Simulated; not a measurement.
# Ge4, PBEsol with spin-orbit coupling: a self-consistent calculation at fixed positions

Program: an electronic-structure code (development build), plane waves with its own PAW datasets. The cell is a known structure type with other elements put in, at an estimated volume, with no exact symmetry. It was generated, and needn't be a real material.

## Input

Lengths are in Å, energies in eV and positions fractional. Keys for the starting density, mixing and convergence are left out.

```yaml
crystal:
  lattice:
    - [4.37303652, -0.04822678, -0.07935637]
    - [-0.04822678, 4.29831815, -0.11644042]
    - [-0.07609953, -0.11166113, 4.11215059]
  atoms:
    - { symbol: Ge, position: [0.009432, 0.54985, 0.473565] }
    - { symbol: Ge, position: [0.513215, 0.034885, 0.497478] }
    - { symbol: Ge, position: [0.989489, 0.972632, 0.978364] }
    - { symbol: Ge, position: [0.486911, 0.542705, 0.021113] }
kpoints:
  mp_grid: { grid: [4, 4, 5], shift: [0.5, 0.0, 0.0] }
magnetization:
  noncollinear: true
  spin_orbit: true
scf:
  occupations: { method: fermi_dirac }
hamiltonian:
  pseudopotentials: { kind: paw_fr }
  xc: pbesol
basis:
  ecutwfc: 420
```

## Result

- Free energy: -17013.2684 eV per cell, -4253.3171 eV per atom (its zero depends on the PAW datasets)
- Energy extrapolated to zero smearing: -17013.2449 eV per cell
- Valence electrons: 56
- k-points at the start of the run: 40
- Spin: spinor wavefunctions, with every site's spin moment under 0.01 μB

Electrons near each atom are the smooth valence density's integral over a sphere (radii in Å: Ge 1.40). The spheres may overlap, only waves up to 11 Å⁻¹ are summed, and the values aren't ionic charges.

| Atom | Electrons |
|---|---|
| Ge 1 | 12.73 |
| Ge 2 | 12.68 |
| Ge 3 | 12.75 |
| Ge 4 | 12.69 |

Long-wave Fourier components of the smooth valence density, as its integral over the cell times exp(-iG·r), in electrons:

| h k l | d, Å | Re | Im |
|---|---|---|---|
| 1 0 0 | 4.370 | 0.05 | 0.09 |
| 0 1 0 | 4.293 | 0.52 | 5.97 |
| 0 0 1 | 4.106 | -0.03 | -1.99 |
| 1 -1 0 | 3.099 | -0.24 | -1.46 |
| 0 1 -1 | 3.052 | -0.74 | -0.56 |
| 1 0 -1 | 3.050 | 0.40 | -1.54 |
| 1 1 0 | 3.027 | 0.67 | 6.90 |
| 1 0 1 | 2.938 | -0.16 | 0.73 |
| 0 1 1 | 2.889 | 0.41 | 7.04 |
| 1 1 -1 | 2.515 | 32.7 | -6.69 |
| 1 -1 1 | 2.489 | 33.2 | 6.89 |
| 1 -1 -1 | 2.458 | 32.6 | 3.67 |
| 1 1 1 | 2.364 | 31.5 | -3.59 |
| 2 0 0 | 2.185 | 30.9 | 0.09 |

This state isn't known to be the ground state.
